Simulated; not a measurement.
# O2Mo, r2SCAN: a self-consistent calculation at fixed positions

Program: an electronic-structure code (development build), plane waves with its own PAW datasets. The system is an isolated atom, molecule or cluster in a periodic box.

## Input

Lengths are in Å, energies in eV and positions fractional. Keys for the starting density, mixing and convergence are left out.

```yaml
crystal:
  lattice:
    - [9.668128, 0.0, 0.0]
    - [0.0, 7.946278, 0.0]
    - [0.0, 0.0, 9.543373]
  atoms:
    - { symbol: O, position: [0.396269439, 0.511479005, 0.401449673] }
    - { symbol: Mo, position: [0.579522482, 0.482135647, 0.410004947] }
    - { symbol: O, position: [0.603730561, 0.517864353, 0.598550327] }
kpoints:
  mp_grid: { grid: [1, 1, 1], shift: [0.0, 0.0, 0.0] }
magnetization:
  spin_polarized: false
scf:
  occupations: { method: gaussian, width: 0.0748 }
  lower_state_search: "off"
hamiltonian:
  pseudopotentials: { kind: paw }
  xc: r2scan
basis:
  ecutwfc: 500
```

## Result

- Free energy: -6098.6894 eV per cell, -2032.8965 eV per atom (its zero depends on the PAW datasets)
- Energy extrapolated to zero smearing: -6098.6894 eV per cell
- Valence electrons: 26
- k-points at the start of the run: 1
- Spin: not polarised

Electrons near each atom are the smooth valence density's integral over a sphere (radii in Å: O 0.95, Mo 1.40). The spheres may overlap, only waves up to 11 Å⁻¹ are summed, and the values aren't ionic charges.

| Atom | Electrons |
|---|---|
| O 1 | 5.55 |
| Mo 2 | 12.97 |
| O 3 | 5.51 |

Long-wave Fourier components of the smooth valence density, as its integral over the cell times exp(-iG·r), in electrons:

| h k l | d, Å | Re | Im |
|---|---|---|---|
| 1 0 0 | 9.668 | -20.8 | 5.91 |
| 0 0 1 | 9.543 | -20.6 | -6.58 |
| 0 1 0 | 7.946 | -23.8 | -0.17 |
| 1 0 1 | 6.792 | 15.2 | 0.74 |
| 1 0 -1 | 6.792 | 17.7 | -10.3 |
| 1 1 0 | 6.139 | 19.5 | -5.03 |
| 1 -1 0 | 6.139 | 18.7 | -5.55 |
| 0 1 1 | 6.107 | 18.2 | 6.13 |
| 0 1 -1 | 6.107 | 19.6 | -5.71 |
| 1 1 1 | 5.163 | -13.6 | -1.54 |
| 1 1 -1 | 5.163 | -17.4 | 9.60 |
| 1 -1 1 | 5.163 | -14.1 | 0.15 |
| 1 -1 -1 | 5.163 | -15.5 | 8.96 |
| 2 0 0 | 4.834 | 8.79 | -8.86 |

This state isn't known to be the ground state.
